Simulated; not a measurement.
# Bi2K6, r2SCAN0: a self-consistent calculation at fixed positions

Program: an electronic-structure code (development build), plane waves with its own PAW datasets. The cell is a crystal's, with a point defect. It was generated, and needn't be a real material.

## Input

Lengths are in Å, energies in eV and positions fractional. Keys for the starting density, mixing and convergence are left out.

```yaml
crystal:
  lattice:
    - [3.0232, 5.182175, 0.047519]
    - [-3.210499, 5.290313, 0.078352]
    - [-0.054563, 0.128605, 10.806718]
  atoms:
    - { symbol: Bi, position: [0.320775, 0.339157, 0.27024] }
    - { symbol: K, position: [0.670682, 0.700307, 0.754117] }
    - { symbol: K, position: [0.01691, 0.034497, 0.256118] }
    - { symbol: K, position: [0.062341, 0.940276, 0.756559] }
    - { symbol: K, position: [0.314758, 0.334846, 0.586191] }
    - { symbol: K, position: [0.659875, 0.62129, 0.080932] }
    - { symbol: K, position: [0.363477, 0.347867, 0.871138] }
    - { symbol: Bi, position: [0.670747, 0.717175, 0.414072] }
kpoints:
  mp_grid: { grid: [2, 2, 1], shift: [0, 0, 0] }
magnetization:
  spin_polarized: false
scf:
  occupations: { method: fermi_dirac }
hamiltonian:
  pseudopotentials: { kind: paw }
  xc: r2scan0
basis:
  ecutwfc: 500
```

## Result

The hybrid ran on the mesh above. Its free energy and density were then corrected to a 4×4×2 mesh, by adding the change that an r2SCAN run showed between the two meshes.

- Free energy: -34070.1127 eV per cell, -4258.7641 eV per atom (its zero depends on the PAW datasets)
- Valence electrons: 84
- k-points at the start of the run: 4
- Spin: not polarised

Electrons near each atom are the smooth valence density's integral over a sphere (radii in Å: Bi 1.40, K 1.40). The spheres may overlap, only waves up to 11 Å⁻¹ are summed, and the values aren't ionic charges.

| Atom | Electrons |
|---|---|
| Bi 1 | 12.79 |
| K 2 | 7.88 |
| K 3 | 7.84 |
| K 4 | 7.86 |
| K 5 | 7.85 |
| K 6 | 7.82 |
| K 7 | 7.86 |
| Bi 8 | 12.74 |

Long-wave Fourier components of the smooth valence density, as the integral over the cell of the density times exp(-iG·r), in electrons:

| h k l | d, Å | Re | Im |
|---|---|---|---|
| 0 0 1 | 10.804 | -7.88 | -6.84 |
| 0 1 0 | 5.438 | -10.4 | 2.33 |
| 0 0 2 | 5.402 | -20.5 | 10.1 |
| 1 0 0 | 5.273 | -11.9 | -3.37 |
| 1 1 0 | 5.233 | -13.9 | 0.51 |
| 0 1 1 | 4.898 | -6.26 | -0.26 |
| 0 1 -1 | 4.818 | 3.71 | -5.56 |
| 1 1 1 | 4.754 | 7.15 | 2.72 |
| 1 0 1 | 4.746 | 1.77 | 0.66 |
| 1 0 -1 | 4.731 | 0.94 | -1.72 |
| 1 1 -1 | 4.666 | 11.3 | -4.52 |
| 0 1 2 | 3.872 | -11.9 | 6.94 |
| 1 1 2 | 3.804 | -10.7 | -10.0 |
| 0 1 -2 | 3.794 | -6.03 | 5.39 |

This state isn't known to be the ground state.
